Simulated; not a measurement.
# Eu2N, PBEsol: a self-consistent calculation at fixed positions

Program: an electronic-structure code (development build), plane waves with its own PAW datasets. The system is an isolated atom, molecule or cluster in a periodic box.

## Input

Lengths are in Å, energies in eV and positions fractional. Keys for the starting density, mixing and convergence are left out.

```yaml
crystal:
  lattice:
    - [10.979642, 0.0, 0.0]
    - [0.0, 10.372393, 0.0]
    - [0.0, 0.0, 10.189013]
  atoms:
    - { symbol: Eu, position: [0.377651563, 0.600238929, 0.593044076], spin: 7 }
    - { symbol: "N", position: [0.433045497, 0.461422164, 0.406955924] }
    - { symbol: Eu, position: [0.622348437, 0.399761071, 0.520588282], spin: 7 }
kpoints:
  mp_grid: { grid: [1, 1, 1], shift: [0.0, 0.0, 0.0] }
magnetization:
  spin_polarized: true
scf:
  occupations: { method: fermi_dirac, width: 0.0149 }
hamiltonian:
  pseudopotentials: { kind: paw }
  xc: pbesol
basis:
  ecutwfc: 420
```

## Result

- Free energy: -17702.6012 eV per cell, -5900.8671 eV per atom (its zero depends on the PAW datasets)
- Energy extrapolated to zero smearing: -17702.6012 eV per cell
- Valence electrons: 39
- k-points at the start of the run: 1
- Spin: collinear
- Total spin moment of the cell: about 13.0 μB

Electrons near each atom are the smooth valence density's integral over a sphere (radii in Å: Eu 1.40, N 1.02). The spheres may overlap, only waves up to 11 Å⁻¹ are summed, and the values aren't ionic charges. The spin moments are the program's own, from other spheres that don't overlap.

| Atom | Electrons | Spin moment, μB |
|---|---|---|
| Eu 1 | 14.80 | 6.66 |
| N 2 | 4.41 | -0.67 |
| Eu 3 | 14.80 | 6.66 |

Long-wave Fourier components of the smooth valence density, as its integral over the cell times exp(-iG·r), in electrons:

| h k l | d, Å | Re | Im |
|---|---|---|---|
| 1 0 0 | 10.980 | -27.8 | -2.17 |
| 0 1 0 | 10.372 | -30.7 | -1.27 |
| 0 0 1 | 10.189 | -33.0 | 7.79 |
| 1 1 0 | 7.540 | 33.7 | 3.10 |
| 1 -1 0 | 7.540 | 10.6 | 0.92 |
| 1 0 1 | 7.469 | 26.6 | -4.63 |
| 1 0 -1 | 7.469 | 20.5 | 4.89 |
| 0 1 1 | 7.269 | 21.7 | -3.05 |
| 0 1 -1 | 7.269 | 30.5 | 7.89 |
| 1 1 1 | 6.061 | -27.9 | 5.26 |
| 1 1 -1 | 6.061 | -29.8 | -9.70 |
| 1 -1 1 | 6.061 | -14.1 | 0.47 |
| 1 -1 -1 | 6.061 | -3.48 | 2.41 |
| 2 0 0 | 5.490 | 4.37 | 3.60 |

This state isn't known to be the ground state.
